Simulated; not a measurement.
# K2ScF6Na, a composed functional: a self-consistent calculation at fixed positions

Program: an electronic-structure code (development build), plane waves with its own PAW datasets. The cell is a slab in vacuum. It was generated, and needn't be a real material.

## Input

Lengths are in Å, energies in eV and positions fractional. Keys for the starting density, mixing and convergence are left out.

```yaml
crystal:
  lattice:
    - [5.8299, 0.0, 0.0]
    - [-3.233846, 5.011338, 0.0]
    - [0.0, 0.0, 12.496384]
  atoms:
    - { symbol: K, position: [0.729336, 0.292631, 0.060344] }
    - { symbol: K, position: [0.082081, 0.985574, 0.239622] }
    - { symbol: Sc, position: [0.756646, 0.326193, 0.349619] }
    - { symbol: F, position: [0.194915, 0.255306, 0.031653] }
    - { symbol: F, position: [0.194783, 0.780117, 0.035964] }
    - { symbol: F, position: [0.626716, 0.051818, 0.254664] }
    - { symbol: F, position: [0.628181, 0.501937, 0.245849] }
    - { symbol: F, position: [0.084782, 0.45934, 0.253547] }
    - { symbol: F, position: [0.76451, 0.825944, 0.048975] }
    - { symbol: Na, position: [0.376691, 0.617069, 0.134941] }
kpoints:
  mp_grid: { grid: [4, 4, 1], shift: [0.0, 0.5, 0.0] }
magnetization:
  spin_polarized: false
scf:
  occupations: { method: fermi_dirac }
  lower_state_search: "off"
hamiltonian:
  pseudopotentials: { kind: paw }
  xc:
    exchange: { pbe: { weight: 1.0, kappa: 0.712, mu: 0.1867 } }
    correlation: pbesol
basis:
  ecutwfc: 420
```

## Result

- Free energy: -11521.3127 eV per cell, -1152.1313 eV per atom (its zero depends on the PAW datasets)
- Energy extrapolated to zero smearing: -11521.1760 eV per cell
- Valence electrons: 80
- k-points at the start of the run: 8
- Spin: not polarised

Electrons near each atom are the smooth valence density's integral over a sphere (radii in Å: K 1.40, Sc 1.40, F 0.96, Na 1.40). The spheres may overlap, only waves up to 11 Å⁻¹ are summed, and the values aren't ionic charges.

| Atom | Electrons |
|---|---|
| K 1 | 7.81 |
| K 2 | 7.82 |
| Sc 3 | 9.98 |
| F 4 | 6.55 |
| F 5 | 6.58 |
| F 6 | 6.72 |
| F 7 | 6.67 |
| F 8 | 6.69 |
| F 9 | 6.55 |
| Na 10 | 8.62 |

Long-wave Fourier components of the smooth valence density, as its integral over the cell times exp(-iG·r), in electrons:

| h k l | d, Å | Re | Im |
|---|---|---|---|
| 0 0 1 | 12.496 | 28.8 | -52.3 |
| 0 0 2 | 6.248 | -8.05 | -14.8 |
| 1 -1 0 | 5.176 | -7.15 | 2.06 |
| 0 1 0 | 5.011 | -7.18 | -6.08 |
| 1 0 0 | 4.899 | 1.51 | 6.37 |
| 1 -1 1 | 4.782 | 7.30 | 12.0 |
| 1 -1 -1 | 4.782 | 4.34 | -0.96 |
| 0 1 1 | 4.651 | -4.70 | 13.9 |
| 0 1 -1 | 4.651 | 6.33 | 0.33 |
| 1 0 1 | 4.561 | 7.63 | -7.37 |
| 1 0 -1 | 4.561 | -6.44 | -8.64 |
| 0 0 3 | 4.165 | 17.1 | 0.26 |
| 1 -1 2 | 3.986 | 12.0 | -7.24 |
| 1 -1 -2 | 3.986 | -4.76 | 7.82 |

This state isn't known to be the ground state.
